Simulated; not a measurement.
# Pr4P2Zn10, revPBE: a self-consistent calculation at fixed positions

Program: an electronic-structure code (development build), plane waves with its own PAW datasets. The cell is a known structure type with other elements put in, at an estimated volume. It was generated, and needn't be a real material.

## Input

Lengths are in Å, energies in eV and positions fractional. Keys for the starting density, mixing and convergence are left out.

```yaml
crystal:
  lattice:
    - [4.31057, 0.0, 0.0]
    - [2.155285, -8.030894, 0.0]
    - [0.0, 0.0, -8.811192]
  atoms:
    - { symbol: Pr, position: [0.79629, 0.40742, 0.75] }
    - { symbol: Pr, position: [0.20371, 0.59258, 0.25] }
    - { symbol: Pr, position: [0.0, 0.0, 0.0] }
    - { symbol: Pr, position: [0.0, 0.0, 0.5] }
    - { symbol: P, position: [0.44644, 0.10712, 0.75] }
    - { symbol: P, position: [0.55356, 0.89288, 0.25] }
    - { symbol: Zn, position: [0.18528, 0.62944, 0.89095] }
    - { symbol: Zn, position: [0.81472, 0.37056, 0.39095] }
    - { symbol: Zn, position: [0.81472, 0.37056, 0.10905] }
    - { symbol: Zn, position: [0.18528, 0.62944, 0.60905] }
    - { symbol: Zn, position: [0.34219, 0.31562, 0.984] }
    - { symbol: Zn, position: [0.65781, 0.68438, 0.484] }
    - { symbol: Zn, position: [0.65781, 0.68438, 0.016] }
    - { symbol: Zn, position: [0.34219, 0.31562, 0.516] }
    - { symbol: Zn, position: [0.60777, 0.78446, 0.75] }
    - { symbol: Zn, position: [0.39223, 0.21554, 0.25] }
kpoints:
  mp_grid: { grid: [4, 3, 2], shift: [0.0, 0.5, 0.5] }
magnetization:
  spin_polarized: false
scf:
  occupations: { method: fermi_dirac }
  lower_state_search: "off"
hamiltonian:
  pseudopotentials: { kind: paw }
  xc: revpbe
basis:
  ecutwfc: 420
```

## Result

- Free energy: -62517.0732 eV per cell, -3907.3171 eV per atom (its zero depends on the PAW datasets)
- Energy extrapolated to zero smearing: -62516.1262 eV per cell
- Valence electrons: 182
- k-points at the start of the run: 7
- Spin: not polarised

Electrons near each atom are the smooth valence density's integral over a sphere (radii in Å: Pr 1.40, P 1.39, Zn 1.40). The spheres may overlap, only waves up to 11 Å⁻¹ are summed, and the values aren't ionic charges.

| Atom | Electrons |
|---|---|
| Pr 1 | 10.50 |
| Pr 2 | 10.50 |
| Pr 3 | 10.37 |
| Pr 4 | 10.37 |
| P 5 | 4.42 |
| P 6 | 4.42 |
| Zn 7 | 11.52 |
| Zn 8 | 11.52 |
| Zn 9 | 11.52 |
| Zn 10 | 11.52 |
| Zn 11 | 11.50 |
| Zn 12 | 11.50 |
| Zn 13 | 11.50 |
| Zn 14 | 11.50 |
| Zn 15 | 11.35 |
| Zn 16 | 11.35 |

Long-wave Fourier components of the smooth valence density, as its integral over the cell times exp(-iG·r), in electrons:

| h k l | d, Å | Re | Im |
|---|---|---|---|
| 0 1 0 | 8.031 | -33.9 | 0.00 |
| 0 1 1 | 5.935 | -20.9 | 0.00 |
| 0 1 -1 | 5.935 | 20.9 | 0.00 |
| 0 0 2 | 4.406 | 20.9 | 0.00 |
| 1 0 0 | 4.163 | -6.07 | 0.00 |
| 1 1 0 | 4.163 | -6.07 | 0.00 |
| 0 2 0 | 4.015 | -22.9 | 0.00 |
| 0 1 2 | 3.863 | -0.88 | 0.00 |
| 0 1 -2 | 3.863 | -0.88 | 0.00 |
| 1 0 1 | 3.764 | 1.02 | 0.00 |
| 1 0 -1 | 3.764 | -1.02 | 0.00 |
| 1 1 1 | 3.764 | -1.02 | 0.00 |
| 1 1 -1 | 3.764 | 1.02 | 0.00 |
| 0 2 1 | 3.654 | 4.93 | 0.00 |

This state isn't known to be the ground state.
